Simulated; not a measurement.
# I4F3O8, PBE: a self-consistent calculation at fixed positions

Program: an electronic-structure code (development build), plane waves with its own PAW datasets. The cell is a crystal's, with a point defect. It was generated, and needn't be a real material.

## Input

Lengths are in Å, energies in eV and positions fractional. Keys for the starting density, mixing and convergence are left out.

```yaml
crystal:
  lattice:
    - [5.580413, 0.048589, 0.031889]
    - [0.050598, 5.684324, 0.009335]
    - [0.045062, 0.012667, 7.76255]
  atoms:
    - { symbol: I, position: [0.197648, 0.586788, 0.177513] }
    - { symbol: I, position: [0.258329, 0.405153, 0.680573] }
    - { symbol: I, position: [0.72792, 0.929768, 0.833016] }
    - { symbol: I, position: [0.754601, 0.087638, 0.355291] }
    - { symbol: F, position: [0.339686, 0.310898, 0.094476] }
    - { symbol: F, position: [0.878996, 0.18975, 0.891467] }
    - { symbol: F, position: [0.693804, 0.804387, 0.412817] }
    - { symbol: O, position: [0.922166, 0.400558, 0.236345] }
    - { symbol: O, position: [0.587481, 0.527061, 0.727449] }
    - { symbol: O, position: [0.450532, 0.071046, 0.762412] }
    - { symbol: O, position: [0.085518, 0.948712, 0.287134] }
    - { symbol: O, position: [0.118944, 0.70436, 0.955504] }
    - { symbol: O, position: [0.382505, 0.355884, 0.471706] }
    - { symbol: O, position: [0.616391, 0.836864, 0.048794] }
    - { symbol: O, position: [0.89869, 0.16876, 0.533877] }
kpoints:
  mp_grid: { grid: [3, 3, 3], shift: [0.0, 0.0, 0.5] }
magnetization:
  spin_polarized: false
scf:
  occupations: { method: fermi_dirac }
  lower_state_search: "off"
hamiltonian:
  pseudopotentials: { kind: paw }
  xc: pbe
basis:
  ecutwfc: 420
```

## Result

- Free energy: -36991.4312 eV per cell, -2466.0954 eV per atom (its zero depends on the PAW datasets)
- Energy extrapolated to zero smearing: -36991.3707 eV per cell
- Valence electrons: 137
- k-points at the start of the run: 14
- Spin: not polarised

Electrons near each atom are the smooth valence density's integral over a sphere (radii in Å: I 1.40, F 0.96, O 0.95). The spheres may overlap, only waves up to 11 Å⁻¹ are summed, and the values aren't ionic charges.

| Atom | Electrons |
|---|---|
| I 1 | 15.47 |
| I 2 | 15.38 |
| I 3 | 15.93 |
| I 4 | 16.36 |
| F 5 | 6.75 |
| F 6 | 6.80 |
| F 7 | 6.87 |
| O 8 | 5.65 |
| O 9 | 5.50 |
| O 10 | 5.73 |
| O 11 | 5.54 |
| O 12 | 5.60 |
| O 13 | 5.72 |
| O 14 | 5.63 |
| O 15 | 5.86 |

Long-wave Fourier components of the smooth valence density, as its integral over the cell times exp(-iG·r), in electrons:

| h k l | d, Å | Re | Im |
|---|---|---|---|
| 0 0 1 | 7.762 | 2.17 | -1.54 |
| 0 1 0 | 5.684 | 3.99 | -10.0 |
| 1 0 0 | 5.580 | 1.14 | 6.05 |
| 0 1 1 | 4.593 | 4.39 | 17.6 |
| 0 1 -1 | 4.579 | -7.72 | 13.3 |
| 1 0 1 | 4.555 | -0.53 | -22.0 |
| 1 0 -1 | 4.506 | 6.09 | 8.39 |
| 1 1 0 | 4.017 | -4.51 | 41.8 |
| 1 -1 0 | 3.947 | 4.41 | 44.9 |
| 0 0 2 | 3.881 | -18.8 | 8.99 |
| 1 1 1 | 3.583 | -4.41 | -7.80 |
| 1 1 -1 | 3.553 | -6.96 | 11.9 |
| 1 -1 1 | 3.527 | -13.8 | 12.1 |
| 1 -1 -1 | 3.510 | -9.36 | -16.1 |

This state isn't known to be the ground state.
